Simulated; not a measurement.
# BaCeO3, PBE: a self-consistent calculation at fixed positions

Program: an electronic-structure code (development build), plane waves with its own PAW datasets. The cell matches entry 1010406 of the Crystallography Open Database, at 1.041 times its volume per atom.

## Input

Lengths are in Å, energies in eV and positions fractional. Keys for the starting density, mixing and convergence are left out.

```yaml
crystal:
  lattice:
    - [4.436374, 0.0, 0.0]
    - [0.0, 4.436374, 0.0]
    - [0.0, 0.0, 4.436374]
  atoms:
    - { symbol: Ba, position: [0.0, 0.0, 0.0] }
    - { symbol: Ce, position: [0.5, 0.5, 0.5] }
    - { symbol: O, position: [0.5, 0.5, 0.0] }
    - { symbol: O, position: [0.0, 0.5, 0.5] }
    - { symbol: O, position: [0.5, 0.0, 0.5] }
kpoints:
  mp_grid: { grid: [4, 4, 4], shift: [0.5, 0.5, 0.5] }
magnetization:
  spin_polarized: false
scf:
  occupations: { method: fermi_dirac }
  lower_state_search: "off"
hamiltonian:
  pseudopotentials: { kind: paw }
  xc: pbe
basis:
  ecutwfc: 420
```

## Result

- Free energy: -14235.5970 eV per cell, -2847.1194 eV per atom (its zero depends on the PAW datasets)
- Energy extrapolated to zero smearing: -14235.5970 eV per cell
- Valence electrons: 40
- k-points at the start of the run: 4
- Spin: not polarised

Electrons near each atom are the smooth valence density's integral over a sphere (radii in Å: Ba 1.40, Ce 1.40, O 0.95). The spheres may overlap, only waves up to 11 Å⁻¹ are summed, and the values aren't ionic charges.

| Atom | Electrons |
|---|---|
| Ba 1 | 7.30 |
| Ce 2 | 9.71 |
| O 3 | 5.66 |
| O 4 | 5.66 |
| O 5 | 5.66 |

Long-wave Fourier components of the smooth valence density, as its integral over the cell times exp(-iG·r), in electrons:

| h k l | d, Å | Re | Im |
|---|---|---|---|
| 0 0 1 | 4.436 | -7.09 | 0.00 |
| 0 1 0 | 4.436 | -7.09 | 0.00 |
| 1 0 0 | 4.436 | -7.09 | 0.00 |
| 0 1 1 | 3.137 | 3.94 | 0.00 |
| 0 1 -1 | 3.137 | 3.94 | 0.00 |
| 1 0 1 | 3.137 | 3.94 | 0.00 |
| 1 0 -1 | 3.137 | 3.94 | 0.00 |
| 1 1 0 | 3.137 | 3.94 | 0.00 |
| 1 -1 0 | 3.137 | 3.94 | 0.00 |
| 1 1 1 | 2.561 | 11.2 | 0.00 |
| 1 1 -1 | 2.561 | 11.2 | 0.00 |
| 1 -1 1 | 2.561 | 11.2 | 0.00 |
| 1 -1 -1 | 2.561 | 11.2 | 0.00 |
| 0 0 2 | 2.218 | 14.2 | 0.00 |

This state isn't known to be the ground state.
